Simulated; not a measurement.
# Pb, r2SCAN: a self-consistent calculation at fixed positions

Program: an electronic-structure code (development build), plane waves with its own PAW datasets. The system is an isolated atom, molecule or cluster in a periodic box.

## Input

Lengths are in Å, energies in eV and positions fractional. Keys for the starting density, mixing and convergence are left out.

```yaml
crystal:
  lattice:
    - [9.277874, 0.0, 0.0]
    - [0.0, 9.277874, 0.0]
    - [0.0, 0.0, 9.277874]
  atoms:
    - { symbol: Pb, position: [0.5, 0.5, 0.5], spin: 2.0 }
kpoints:
  mp_grid: { grid: [1, 1, 1], shift: [0.0, 0.0, 0.0] }
magnetization:
  spin_polarized: true
scf:
  occupations: { method: methfessel_paxton, width: 0.0569 }
hamiltonian:
  pseudopotentials: { kind: paw }
  xc: r2scan
basis:
  ecutwfc: 500
```

## Result

- Free energy: -11918.0270 eV per cell, -11918.0270 eV per atom (its zero depends on the PAW datasets)
- Energy extrapolated to zero smearing: -11918.0270 eV per cell
- Valence electrons: 14
- k-points at the start of the run: 1 (the crystal's symmetry wasn't imposed)
- Spin: collinear
- Total spin moment of the cell: about 2.0 μB

Electrons near each atom are the smooth valence density's integral over a sphere (radii in Å: Pb 1.40). The spheres may overlap, only waves up to 11 Å⁻¹ are summed, and the values aren't ionic charges. The spin moments are the program's own, from other spheres that don't overlap.

| Atom | Electrons | Spin moment, μB |
|---|---|---|
| Pb 1 | 11.86 | 1.99 |

Long-wave Fourier components of the smooth valence density, as its integral over the cell times exp(-iG·r), in electrons:

| h k l | d, Å | Re | Im |
|---|---|---|---|
| 0 0 1 | 9.278 | -12.9 | 0.00 |
| 0 1 0 | 9.278 | -12.9 | 0.00 |
| 1 0 0 | 9.278 | -12.9 | 0.00 |
| 0 1 1 | 6.560 | 12.1 | 0.00 |
| 0 1 -1 | 6.560 | 11.8 | 0.00 |
| 1 0 1 | 6.560 | 12.1 | 0.00 |
| 1 0 -1 | 6.560 | 11.8 | 0.00 |
| 1 1 0 | 6.560 | 12.1 | 0.00 |
| 1 -1 0 | 6.560 | 11.8 | 0.00 |
| 1 1 1 | 5.357 | -11.5 | 0.00 |
| 1 1 -1 | 5.357 | -11.0 | 0.00 |
| 1 -1 1 | 5.357 | -11.0 | 0.00 |
| 1 -1 -1 | 5.357 | -11.0 | 0.00 |
| 0 0 2 | 4.639 | 10.4 | 0.00 |

This state isn't known to be the ground state.
